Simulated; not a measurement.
# TmH2, PBE +U with spin-orbit coupling: a self-consistent calculation at fixed positions

Program: an electronic-structure code (development build), plane waves with its own PAW datasets. The cell is strained, with displaced atoms. It was generated, and needn't be a real material.

## Input

Lengths are in Å, energies in eV and positions fractional. Keys for the starting density, mixing and convergence are left out.

```yaml
crystal:
  lattice:
    - [0.09083, 2.605563, 2.679607]
    - [2.589799, 0.132236, 2.6382]
    - [2.600742, 2.5751, 0.121292]
  atoms:
    - { symbol: Tm, position: [0.967149, 0.046901, 0.997398], spin: 2, spin_axis: [0.71021, 0.70321, 0.03312] }
    - { symbol: H, position: [0.218047, 0.275228, 0.272185] }
    - { symbol: H, position: [0.76529, 0.762651, 0.734469] }
kpoints:
  mp_grid: { grid: [6, 6, 6], shift: [0.0, 0.5, 0.0] }
magnetization:
  noncollinear: true
  spin_orbit: true
scf:
  occupations: { method: gaussian, width: 0.0136 }
hamiltonian:
  pseudopotentials: { kind: paw_fr }
  xc: pbe
  hubbard:
    projectors: all-electron-ortho-atomic
    sites: [{ species: Tm, l: f, u_eff: 6.4 }]
basis:
  ecutwfc: 420
```

## Result

- Free energy: -12959.2805 eV per cell, -4319.7602 eV per atom (its zero depends on the PAW datasets)
- Energy extrapolated to zero smearing: -12959.2805 eV per cell
- Valence electrons: 25
- k-points at the start of the run: 216
- Spin: spinor wavefunctions
- Total spin moment of the cell: about (0.1, 0.1, -0.1) μB

Electrons near each atom are the smooth valence density's integral over a sphere (radii in Å: Tm 1.40, H 0.66). The spheres may overlap, only waves up to 11 Å⁻¹ are summed, and the values aren't ionic charges. The spin moments are the program's own, under a smooth weight round each atom that overlaps its neighbours', so an atom can show some of a neighbour's spin and they needn't add up to the total.

| Atom | Electrons | Spin moment (x, y, z), μB |
|---|---|---|
| Tm 1 | 21.06 | 0.13, 0.12, -0.11 |
| H 2 | 0.71 | 0.00, 0.00, 0.00 |
| H 3 | 0.71 | 0.00, 0.01, 0.00 |

Eigenvalues of the Hubbard occupation matrices (spin and orbital together):

- Tm 1 4f: 0.01 0.96 0.97 0.98 0.99 0.99 0.99 0.99 1.00 1.00 1.00 1.00 1.00 1.00

Long-wave Fourier components of the smooth valence density, as its integral over the cell times exp(-iG·r), in electrons:

| h k l | d, Å | Re | Im |
|---|---|---|---|
| 1 1 1 | 3.085 | 16.2 | -1.17 |
| 1 0 0 | 2.942 | 15.7 | 3.23 |
| 0 0 1 | 2.898 | 15.4 | 0.26 |
| 0 1 0 | 2.878 | 14.8 | -4.49 |
| 1 1 0 | 2.593 | 13.0 | -1.18 |
| 0 1 1 | 2.547 | 12.4 | -3.75 |
| 1 0 1 | 2.519 | 12.5 | 3.10 |
| 2 1 1 | 1.866 | 11.7 | 1.44 |
| 1 2 1 | 1.844 | 10.9 | -4.05 |
| 1 1 2 | 1.827 | 11.5 | -0.69 |
| 1 0 -1 | 1.792 | 11.0 | 2.03 |
| 1 -1 0 | 1.758 | 9.72 | 5.03 |
| 0 1 -1 | 1.753 | 10.5 | -3.19 |
| 2 2 1 | 1.605 | 9.00 | -1.45 |

A later search on this cell and these settings reached a state 1.7 meV per atom lower, so the state above isn't the ground state. An open f shell has many self-consistent states, and a run often ends in a higher one.
